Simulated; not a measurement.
# ZnDyAu, revPBE: a self-consistent calculation at fixed positions

Program: an electronic-structure code (development build), plane waves with its own PAW datasets. The cell is a known structure type with other elements put in, then strained and with its atoms displaced. It was generated, and needn't be a real material.

## Input

Lengths are in Å, energies in eV and positions fractional. Keys for the starting density, mixing and convergence are left out.

```yaml
crystal:
  lattice:
    - [0.016629, 2.996135, 2.989262]
    - [3.069382, -0.01079, 3.016681]
    - [3.07542, 3.029591, -0.016828]
  atoms:
    - { symbol: Zn, position: [0.986847, 0.955609, 0.059216] }
    - { symbol: Dy, position: [0.503664, 0.508803, 0.535519] }
    - { symbol: Au, position: [0.214766, 0.265502, 0.260383] }
kpoints:
  mp_grid: { grid: [5, 5, 5], shift: [0.0, 0.0, 0.0] }
magnetization:
  spin_polarized: false
scf:
  occupations: { method: fermi_dirac, width: 0.0172 }
  lower_state_search: "off"
hamiltonian:
  pseudopotentials: { kind: paw }
  xc: revpbe
basis:
  ecutwfc: 420
```

## Result

- Free energy: -27091.2504 eV per cell, -9030.4168 eV per atom (its zero depends on the PAW datasets)
- Energy extrapolated to zero smearing: -27091.2341 eV per cell
- Valence electrons: 51
- k-points at the start of the run: 63
- Spin: not polarised

Electrons near each atom are the smooth valence density's integral over a sphere (radii in Å: Zn 1.40, Dy 1.40, Au 1.40). The spheres may overlap, only waves up to 11 Å⁻¹ are summed, and the values aren't ionic charges.

| Atom | Electrons |
|---|---|
| Zn 1 | 11.58 |
| Dy 2 | 18.35 |
| Au 3 | 18.38 |

Long-wave Fourier components of the smooth valence density, as its integral over the cell times exp(-iG·r), in electrons:

| h k l | d, Å | Re | Im |
|---|---|---|---|
| 0 0 1 | 3.522 | -6.06 | -13.4 |
| 0 1 0 | 3.513 | -6.55 | -9.84 |
| 1 1 1 | 3.495 | -5.07 | 17.2 |
| 1 0 0 | 3.470 | -2.00 | -11.7 |
| 0 1 1 | 3.064 | 9.12 | -2.40 |
| 1 0 1 | 3.018 | 8.86 | -7.36 |
| 1 1 0 | 3.011 | 8.94 | 0.55 |
| 1 1 2 | 2.158 | 22.4 | -7.34 |
| 1 2 1 | 2.151 | 23.2 | -1.83 |
| 0 1 -1 | 2.147 | 22.5 | 5.39 |
| 1 0 -1 | 2.144 | 22.7 | 7.04 |
| 1 -1 0 | 2.142 | 23.4 | 1.45 |
| 2 1 1 | 2.116 | 22.8 | -0.36 |
| 0 1 2 | 1.847 | -0.17 | 6.91 |

This state isn't known to be the ground state.
